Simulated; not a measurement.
# CH4, a composed functional: a self-consistent calculation at fixed positions

Program: an electronic-structure code (development build), plane waves with its own PAW datasets. The system is an isolated atom, molecule or cluster in a periodic box.

## Input

Lengths are in Å, energies in eV and positions fractional. Keys for the starting density, mixing and convergence are left out.

```yaml
crystal:
  lattice:
    - [9.982595, 0.0, 0.0]
    - [0.0, 9.82165, 0.0]
    - [0.0, 0.0, 9.949673]
  atoms:
    - { symbol: C, position: [0.49161242, 0.533806115, 0.519673921] }
    - { symbol: H, position: [0.507099188, 0.421832378, 0.555611929] }
    - { symbol: H, position: [0.458907005, 0.532514092, 0.416404652] }
    - { symbol: H, position: [0.584968643, 0.578167622, 0.526891612] }
    - { symbol: H, position: [0.415031357, 0.572341535, 0.583595348] }
kpoints:
  mp_grid: { grid: [1, 1, 1], shift: [0.0, 0.0, 0.0] }
magnetization:
  spin_polarized: false
scf:
  occupations: { method: fermi_dirac }
  lower_state_search: "off"
hamiltonian:
  pseudopotentials: { kind: paw }
  xc: { exchange: r2scan, correlation: pbe }
basis:
  ecutwfc: 500
```

## Result

- Free energy: -317.0479 eV per cell, -63.4096 eV per atom (its zero depends on the PAW datasets)
- Energy extrapolated to zero smearing: -317.0479 eV per cell
- Valence electrons: 8
- k-points at the start of the run: 1
- Spin: not polarised

Electrons near each atom are the smooth valence density's integral over a sphere (radii in Å: C 1.06, H 0.66). The spheres may overlap, only waves up to 11 Å⁻¹ are summed, and the values aren't ionic charges.

| Atom | Electrons |
|---|---|
| C 1 | 4.65 |
| H 2 | 0.80 |
| H 3 | 0.89 |
| H 4 | 0.96 |
| H 5 | 0.91 |

Long-wave Fourier components of the smooth valence density, as its integral over the cell times exp(-iG·r), in electrons:

| h k l | d, Å | Re | Im |
|---|---|---|---|
| 1 0 0 | 9.983 | -7.37 | -0.40 |
| 0 0 1 | 9.950 | -7.31 | 0.96 |
| 0 1 0 | 9.822 | -7.22 | 1.41 |
| 1 0 1 | 7.047 | 6.79 | -0.54 |
| 1 0 -1 | 7.047 | 6.71 | 1.16 |
| 1 1 0 | 7.001 | 6.76 | -0.86 |
| 1 -1 0 | 7.001 | 6.58 | 1.63 |
| 0 1 1 | 6.990 | 6.48 | -2.11 |
| 0 1 -1 | 6.990 | 6.74 | -0.47 |
| 1 1 1 | 5.726 | -6.11 | 1.62 |
| 1 1 -1 | 5.726 | -6.24 | 0.06 |
| 1 -1 1 | 5.726 | -6.18 | -0.75 |
| 1 -1 -1 | 5.726 | -5.92 | -2.13 |
| 2 0 0 | 4.991 | 5.78 | 0.69 |

This state isn't known to be the ground state.
